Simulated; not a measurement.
# SiBe3, a composed functional: a self-consistent calculation at fixed positions

Program: an electronic-structure code (development build), plane waves with its own PAW datasets. The cell is a known structure type with other elements put in, at an estimated volume. It was generated, and needn't be a real material.

## Input

Lengths are in Å, energies in eV and positions fractional. Keys for the starting density, mixing and convergence are left out.

```yaml
crystal:
  lattice:
    - [3.602837, 0.0, 0.0]
    - [0.0, 3.602837, 0.0]
    - [0.0, 0.0, 3.602837]
  atoms:
    - { symbol: Si, position: [0.0, 0.0, 0.0] }
    - { symbol: Be, position: [0.0, 0.5, 0.5] }
    - { symbol: Be, position: [0.5, 0.0, 0.5] }
    - { symbol: Be, position: [0.5, 0.5, 0.0] }
kpoints:
  mp_grid: { grid: [5, 5, 5], shift: [0.5, 0.5, 0.5] }
magnetization:
  spin_polarized: false
scf:
  occupations: { method: cold, width: 0.2829 }
  lower_state_search: "off"
hamiltonian:
  pseudopotentials: { kind: paw }
  xc: { exchange: b88, correlation: lyp }
basis:
  ecutwfc: 420
```

## Result

- Free energy: -916.3533 eV per cell, -229.0883 eV per atom (its zero depends on the PAW datasets)
- Energy extrapolated to zero smearing: -916.3513 eV per cell
- Valence electrons: 10
- k-points at the start of the run: 10
- Spin: not polarised

Electrons near each atom are the smooth valence density's integral over a sphere (radii in Å: Si 1.40, Be 1.31). The spheres may overlap, only waves up to 11 Å⁻¹ are summed, and the values aren't ionic charges.

| Atom | Electrons |
|---|---|
| Si 1 | 3.43 |
| Be 2 | 1.80 |
| Be 3 | 1.80 |
| Be 4 | 1.80 |

Long-wave Fourier components of the smooth valence density, as its integral over the cell times exp(-iG·r), in electrons:

| h k l | d, Å | Re | Im |
|---|---|---|---|
| 0 0 1 | 3.603 | 0.84 | 0.00 |
| 0 1 0 | 3.603 | 0.84 | 0.00 |
| 1 0 0 | 3.603 | 0.84 | 0.00 |
| 0 1 1 | 2.548 | 0.30 | 0.00 |
| 0 1 -1 | 2.548 | 0.30 | 0.00 |
| 1 0 1 | 2.548 | 0.30 | 0.00 |
| 1 0 -1 | 2.548 | 0.30 | 0.00 |
| 1 1 0 | 2.548 | 0.30 | 0.00 |
| 1 -1 0 | 2.548 | 0.30 | 0.00 |
| 1 1 1 | 2.080 | 0.28 | 0.00 |
| 1 1 -1 | 2.080 | 0.28 | 0.00 |
| 1 -1 1 | 2.080 | 0.28 | 0.00 |
| 1 -1 -1 | 2.080 | 0.28 | 0.00 |
| 0 0 2 | 1.801 | -0.30 | 0.00 |

This state isn't known to be the ground state.
